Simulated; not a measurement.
# Au3LuB, PBE: a self-consistent calculation at fixed positions

Program: an electronic-structure code (development build), plane waves with its own PAW datasets. The cell is a known structure type with other elements put in, then strained and with its atoms displaced. It was generated, and needn't be a real material.

## Input

Lengths are in Å, energies in eV and positions fractional. Keys for the starting density, mixing and convergence are left out.

```yaml
crystal:
  lattice:
    - [4.17069, 0.04938, -0.01257]
    - [0.04938, 4.246769, -0.021048]
    - [-0.01257, -0.021048, 4.238473]
  atoms:
    - { symbol: Au, position: [0.00567, 0.494719, 0.507783] }
    - { symbol: Au, position: [0.491731, 0.996386, 0.487172] }
    - { symbol: Au, position: [0.479297, 0.510627, 0.004403] }
    - { symbol: Lu, position: [0.006923, 0.985925, 0.007493] }
    - { symbol: B, position: [0.492552, 0.495962, 0.503583] }
kpoints:
  mp_grid: { grid: [4, 4, 4], shift: [0.5, 0.5, 0.5] }
magnetization:
  spin_polarized: false
scf:
  occupations: { method: fermi_dirac }
  lower_state_search: "off"
hamiltonian:
  pseudopotentials: { kind: paw }
  xc: pbe
basis:
  ecutwfc: 420
```

## Result

- Free energy: -54336.0808 eV per cell, -10867.2162 eV per atom (its zero depends on the PAW datasets)
- Energy extrapolated to zero smearing: -54336.0430 eV per cell
- Valence electrons: 85
- k-points at the start of the run: 32
- Spin: not polarised

Electrons near each atom are the smooth valence density's integral over a sphere (radii in Å: Au 1.40, Lu 1.40, B 1.15). The spheres may overlap, only waves up to 11 Å⁻¹ are summed, and the values aren't ionic charges.

| Atom | Electrons |
|---|---|
| Au 1 | 18.30 |
| Au 2 | 18.26 |
| Au 3 | 18.27 |
| Lu 4 | 22.97 |
| B 5 | 3.56 |

Long-wave Fourier components of the smooth valence density, as its integral over the cell times exp(-iG·r), in electrons:

| h k l | d, Å | Re | Im |
|---|---|---|---|
| 0 1 0 | 4.246 | 3.39 | 2.57 |
| 0 0 1 | 4.238 | 3.47 | -1.78 |
| 1 0 0 | 4.170 | 3.56 | -4.15 |
| 0 1 -1 | 3.014 | 6.65 | 4.54 |
| 1 1 0 | 3.010 | 6.80 | 0.77 |
| 0 1 1 | 2.985 | 6.90 | 0.43 |
| 1 0 -1 | 2.981 | 6.93 | -2.18 |
| 1 0 1 | 2.964 | 6.71 | -0.20 |
| 1 -1 0 | 2.941 | 6.42 | 0.49 |
| 1 1 -1 | 2.467 | 42.5 | 2.53 |
| 1 1 1 | 2.442 | 42.1 | 1.22 |
| 1 -1 1 | 2.419 | 41.3 | -1.14 |
| 1 -1 -1 | 2.413 | 41.4 | 0.11 |
| 0 2 0 | 2.123 | 36.8 | 2.20 |

This state isn't known to be the ground state.
